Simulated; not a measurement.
# Rh4Hg2Se6, r2SCAN: a self-consistent calculation at fixed positions

Program: an electronic-structure code (development build), plane waves with its own PAW datasets. The cell is a known structure type with other elements put in, then strained and with its atoms displaced. It was generated, and needn't be a real material.

## Input

Lengths are in Å, energies in eV and positions fractional. Keys for the starting density, mixing and convergence are left out.

```yaml
crystal:
  lattice:
    - [7.168491, 0.367537, -0.208743]
    - [0.367537, 7.03056, 0.268808]
    - [-0.150441, 0.19373, 5.512398]
  atoms:
    - { symbol: Rh, position: [0.010947, 0.005207, 0.012847] }
    - { symbol: Rh, position: [0.515652, 0.971735, 0.007703] }
    - { symbol: Rh, position: [0.001771, 0.49848, 0.015678] }
    - { symbol: Rh, position: [0.502806, 0.504042, 0.01442] }
    - { symbol: Hg, position: [0.337763, 0.67292, 0.37743] }
    - { symbol: Hg, position: [0.679511, 0.366537, 0.646904] }
    - { symbol: Se, position: [0.838218, 0.20036, 0.273102] }
    - { symbol: Se, position: [0.81495, 0.628604, 0.216587] }
    - { symbol: Se, position: [0.364114, 0.180489, 0.234289] }
    - { symbol: Se, position: [0.156066, 0.817337, 0.74018] }
    - { symbol: Se, position: [0.662489, 0.827922, 0.733337] }
    - { symbol: Se, position: [0.172897, 0.362892, 0.754406] }
kpoints:
  mp_grid: { grid: [3, 3, 4], shift: [0.0, 0.5, 0.0] }
magnetization:
  spin_polarized: false
scf:
  occupations: { method: cold, width: 0.2329 }
  lower_state_search: "off"
hamiltonian:
  pseudopotentials: { kind: paw }
  xc: r2scan
basis:
  ecutwfc: 500
```

## Result

- Free energy: -86178.5066 eV per cell, -7181.5422 eV per atom (its zero depends on the PAW datasets)
- Energy extrapolated to zero smearing: -86178.5223 eV per cell
- Valence electrons: 204
- k-points at the start of the run: 19
- Spin: not polarised

Electrons near each atom are the smooth valence density's integral over a sphere (radii in Å: Rh 1.40, Hg 1.40, Se 1.40). The spheres may overlap, only waves up to 11 Å⁻¹ are summed, and the values aren't ionic charges.

| Atom | Electrons |
|---|---|
| Rh 1 | 16.12 |
| Rh 2 | 16.41 |
| Rh 3 | 16.86 |
| Rh 4 | 15.95 |
| Hg 5 | 18.55 |
| Hg 6 | 18.55 |
| Se 7 | 14.96 |
| Se 8 | 15.60 |
| Se 9 | 15.01 |
| Se 10 | 14.99 |
| Se 11 | 15.13 |
| Se 12 | 15.12 |

Long-wave Fourier components of the smooth valence density, as its integral over the cell times exp(-iG·r), in electrons:

| h k l | d, Å | Re | Im |
|---|---|---|---|
| 1 0 0 | 7.130 | -6.02 | 3.70 |
| 0 1 0 | 6.987 | -16.8 | 3.53 |
| 0 0 1 | 5.493 | 36.0 | -2.48 |
| 1 1 0 | 5.279 | 6.51 | -8.91 |
| 1 -1 0 | 4.744 | -7.41 | 0.96 |
| 0 1 1 | 4.492 | -0.76 | -0.55 |
| 1 0 -1 | 4.489 | 6.27 | -2.43 |
| 1 0 1 | 4.226 | 12.9 | 3.68 |
| 0 1 -1 | 4.164 | 17.1 | -0.24 |
| 1 1 1 | 3.830 | -29.5 | 0.16 |
| 1 1 -1 | 3.782 | -18.7 | 0.50 |
| 1 -1 -1 | 3.771 | 16.3 | -5.46 |
| 2 0 0 | 3.565 | 0.96 | -3.39 |
| 0 2 0 | 3.494 | 3.72 | 7.95 |

This state isn't known to be the ground state.
